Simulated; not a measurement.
# Y2P2O8, r2SCAN: a self-consistent calculation at fixed positions

Program: an electronic-structure code (development build), plane waves with its own PAW datasets. The cell matches entry 1530427 of the Crystallography Open Database, at 1.009 times its volume per atom.

## Input

Lengths are in Å, energies in eV and positions fractional. Keys for the starting density, mixing and convergence are left out.

```yaml
crystal:
  lattice:
    - [-3.45112, 3.45112, 3.017831]
    - [3.45112, -3.45112, 3.017831]
    - [3.45112, 3.45112, -3.017831]
  atoms:
    - { symbol: "Y", position: [0.875, 0.125, 0.75] }
    - { symbol: "Y", position: [0.125, 0.875, 0.25] }
    - { symbol: P, position: [0.625, 0.375, 0.25] }
    - { symbol: P, position: [0.375, 0.625, 0.75] }
    - { symbol: O, position: [0.6398, 0.2147, 0.4251] }
    - { symbol: O, position: [0.2147, 0.2896, 0.5749] }
    - { symbol: O, position: [0.2896, 0.2147, 0.0749] }
    - { symbol: O, position: [0.2147, 0.6398, 0.9251] }
    - { symbol: O, position: [0.3602, 0.7853, 0.5749] }
    - { symbol: O, position: [0.7853, 0.3602, 0.0749] }
    - { symbol: O, position: [0.7104, 0.7853, 0.9251] }
    - { symbol: O, position: [0.7853, 0.7104, 0.4251] }
kpoints:
  mp_grid: { grid: [4, 4, 4], shift: [0.0, 0.0, 0.0] }
magnetization:
  spin_polarized: false
scf:
  occupations: { method: gaussian, width: 0.2966 }
  lower_state_search: "off"
hamiltonian:
  pseudopotentials: { kind: paw }
  xc: r2scan
basis:
  ecutwfc: 500
```

## Result

- Free energy: -13805.2863 eV per cell, -1150.4405 eV per atom (its zero depends on the PAW datasets)
- Energy extrapolated to zero smearing: -13805.2863 eV per cell
- Valence electrons: 80
- k-points at the start of the run: 13
- Spin: not polarised

Electrons near each atom are the smooth valence density's integral over a sphere (radii in Å: Y 1.40, P 1.39, O 0.95). The spheres may overlap, only waves up to 11 Å⁻¹ are summed, and the values aren't ionic charges.

| Atom | Electrons |
|---|---|
| Y 1 | 8.88 |
| Y 2 | 8.88 |
| P 3 | 9.60 |
| P 4 | 9.60 |
| O 5 | 5.96 |
| O 6 | 5.96 |
| O 7 | 5.96 |
| O 8 | 5.96 |
| O 9 | 5.96 |
| O 10 | 5.96 |
| O 11 | 5.96 |
| O 12 | 5.96 |

Long-wave Fourier components of the smooth valence density, as its integral over the cell times exp(-iG·r), in electrons:

| h k l | d, Å | Re | Im |
|---|---|---|---|
| 0 1 0 | 4.543 | 1.69 | 0.00 |
| 0 1 -1 | 4.543 | -1.69 | 0.00 |
| 1 0 0 | 4.543 | 1.69 | 0.00 |
| 1 0 -1 | 4.543 | 1.69 | 0.00 |
| 1 -1 1 | 3.451 | -23.9 | 0.00 |
| 1 -1 -1 | 3.451 | 23.9 | 0.00 |
| 1 0 -2 | 2.748 | 4.76 | 0.00 |
| 1 -2 0 | 2.748 | 4.76 | 0.00 |
| 2 -1 0 | 2.748 | 4.76 | 0.00 |
| 2 -1 -1 | 2.748 | -4.76 | 0.00 |
| 0 1 1 | 2.748 | -4.76 | 0.00 |
| 0 1 -2 | 2.748 | 4.76 | 0.00 |
| 1 0 1 | 2.748 | 4.76 | 0.00 |
| 1 -2 1 | 2.748 | 4.76 | 0.00 |

This state isn't known to be the ground state.
